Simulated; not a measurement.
# CuNbTe6, PBE: a self-consistent calculation at fixed positions

Program: an electronic-structure code (development build), plane waves with its own PAW datasets. The cell is a known structure type with other elements put in, then strained and with its atoms displaced. It was generated, and needn't be a real material.

## Input

Lengths are in Å, energies in eV and positions fractional. Keys for the starting density, mixing and convergence are left out.

```yaml
crystal:
  lattice:
    - [7.148239, 0.032673, 0.1089]
    - [-3.545824, 6.256188, -0.043904]
    - [0.0782, -4.170824, 6.555013]
  atoms:
    - { symbol: Cu, position: [0.496433, 0.003817, 0.496686] }
    - { symbol: Nb, position: [0.001851, 0.006714, 0.002056] }
    - { symbol: Te, position: [0.334063, 0.482232, 0.258652] }
    - { symbol: Te, position: [0.751555, 0.095409, 0.241373] }
    - { symbol: Te, position: [0.148736, 0.908897, 0.253181] }
    - { symbol: Te, position: [0.646535, 0.526659, 0.766693] }
    - { symbol: Te, position: [0.236966, 0.867381, 0.753037] }
    - { symbol: Te, position: [0.859283, 0.089316, 0.75146] }
kpoints:
  mp_grid: { grid: [3, 4, 3], shift: [0.5, 0.5, 0.0] }
magnetization:
  spin_polarized: false
scf:
  occupations: { method: fermi_dirac, width: 0.0409 }
  lower_state_search: "off"
hamiltonian:
  pseudopotentials: { kind: paw }
  xc: pbe
basis:
  ecutwfc: 420
```

## Result

- Free energy: -53054.6228 eV per cell, -6631.8278 eV per atom (its zero depends on the PAW datasets)
- Energy extrapolated to zero smearing: -53054.5880 eV per cell
- Valence electrons: 128
- k-points at the start of the run: 18
- Spin: not polarised

Electrons near each atom are the smooth valence density's integral over a sphere (radii in Å: Cu 1.40, Nb 1.40, Te 1.40). The spheres may overlap, only waves up to 11 Å⁻¹ are summed, and the values aren't ionic charges.

| Atom | Electrons |
|---|---|
| Cu 1 | 18.26 |
| Nb 2 | 11.49 |
| Te 3 | 13.99 |
| Te 4 | 14.02 |
| Te 5 | 13.97 |
| Te 6 | 13.97 |
| Te 7 | 13.98 |
| Te 8 | 14.00 |

Long-wave Fourier components of the smooth valence density, as its integral over the cell times exp(-iG·r), in electrons:

| h k l | d, Å | Re | Im |
|---|---|---|---|
| 0 0 1 | 6.560 | -5.09 | -0.52 |
| 1 0 0 | 5.990 | -3.90 | -1.83 |
| 0 1 -1 | 5.971 | 0.13 | 2.17 |
| 1 -1 0 | 5.860 | -3.03 | 2.39 |
| 0 1 0 | 5.297 | 43.2 | 2.30 |
| 1 -1 1 | 5.295 | 41.1 | 1.45 |
| 1 0 -1 | 5.201 | 42.8 | 2.33 |
| 1 0 1 | 3.915 | 10.1 | 2.79 |
| 0 1 -2 | 3.865 | 12.0 | -0.24 |
| 1 -1 -1 | 3.805 | 12.5 | -0.56 |
| 1 1 -1 | 3.623 | -3.18 | -4.91 |
| 1 -2 1 | 3.595 | -6.73 | 1.79 |
| 2 -1 0 | 3.573 | -4.06 | 3.68 |
| 1 -1 2 | 3.358 | -8.26 | -0.93 |

This state isn't known to be the ground state.
